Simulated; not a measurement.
# O3TiLa, revPBE: a self-consistent calculation at fixed positions

Program: an electronic-structure code (development build), plane waves with its own PAW datasets. The cell is strained, with displaced atoms. It was generated, and needn't be a real material.

## Input

Lengths are in Å, energies in eV and positions fractional. Keys for the starting density, mixing and convergence are left out.

```yaml
crystal:
  lattice:
    - [3.92847, 0.029972, -0.142217]
    - [0.029972, 3.763881, -0.064212]
    - [-0.142217, -0.064212, 3.811464]
  atoms:
    - { symbol: O, position: [0.498862, 0.495541, 0.995096] }
    - { symbol: O, position: [0.001855, 0.497615, 0.493164] }
    - { symbol: O, position: [0.502771, 0.00664, 0.504472] }
    - { symbol: Ti, position: [0.504976, 0.496687, 0.49784] }
    - { symbol: La, position: [0.005618, 0.013357, 0.996028] }
kpoints:
  mp_grid: { grid: [5, 5, 5], shift: [0.0, 0.0, 0.5] }
magnetization:
  spin_polarized: false
scf:
  occupations: { method: gaussian, width: 0.0119 }
  lower_state_search: "off"
hamiltonian:
  pseudopotentials: { kind: paw }
  xc: revpbe
basis:
  ecutwfc: 420
```

## Result

- Free energy: -10473.4189 eV per cell, -2094.6838 eV per atom (its zero depends on the PAW datasets)
- Energy extrapolated to zero smearing: -10473.4187 eV per cell
- Valence electrons: 41
- k-points at the start of the run: 63
- Spin: not polarised

Electrons near each atom are the smooth valence density's integral over a sphere (radii in Å: O 0.95, Ti 1.40, La 1.40). The spheres may overlap, only waves up to 11 Å⁻¹ are summed, and the values aren't ionic charges.

| Atom | Electrons |
|---|---|
| O 1 | 5.81 |
| O 2 | 5.78 |
| O 3 | 5.83 |
| Ti 4 | 12.68 |
| La 5 | 8.24 |

Long-wave Fourier components of the smooth valence density, as the integral over the cell of the density times exp(-iG·r), in electrons:

| h k l | d, Å | Re | Im |
|---|---|---|---|
| 1 0 0 | 3.920 | -7.99 | 0.06 |
| 0 0 1 | 3.802 | -7.99 | 0.11 |
| 0 1 0 | 3.762 | -8.02 | -1.08 |
| 1 0 -1 | 2.835 | 6.30 | -0.15 |
| 1 1 0 | 2.733 | 5.91 | -0.09 |
| 0 1 -1 | 2.720 | 5.87 | -0.37 |
| 1 -1 0 | 2.696 | 5.79 | -0.27 |
| 1 0 1 | 2.635 | 5.57 | -0.62 |
| 0 1 1 | 2.631 | 5.56 | 0.33 |
| 1 1 -1 | 2.303 | 7.47 | -0.43 |
| 1 -1 -1 | 2.227 | 7.09 | 0.17 |
| 1 -1 1 | 2.172 | 6.80 | 0.43 |
| 1 1 1 | 2.144 | 6.61 | -0.11 |
| 2 0 0 | 1.960 | 14.9 | -0.51 |

This state isn't known to be the ground state.
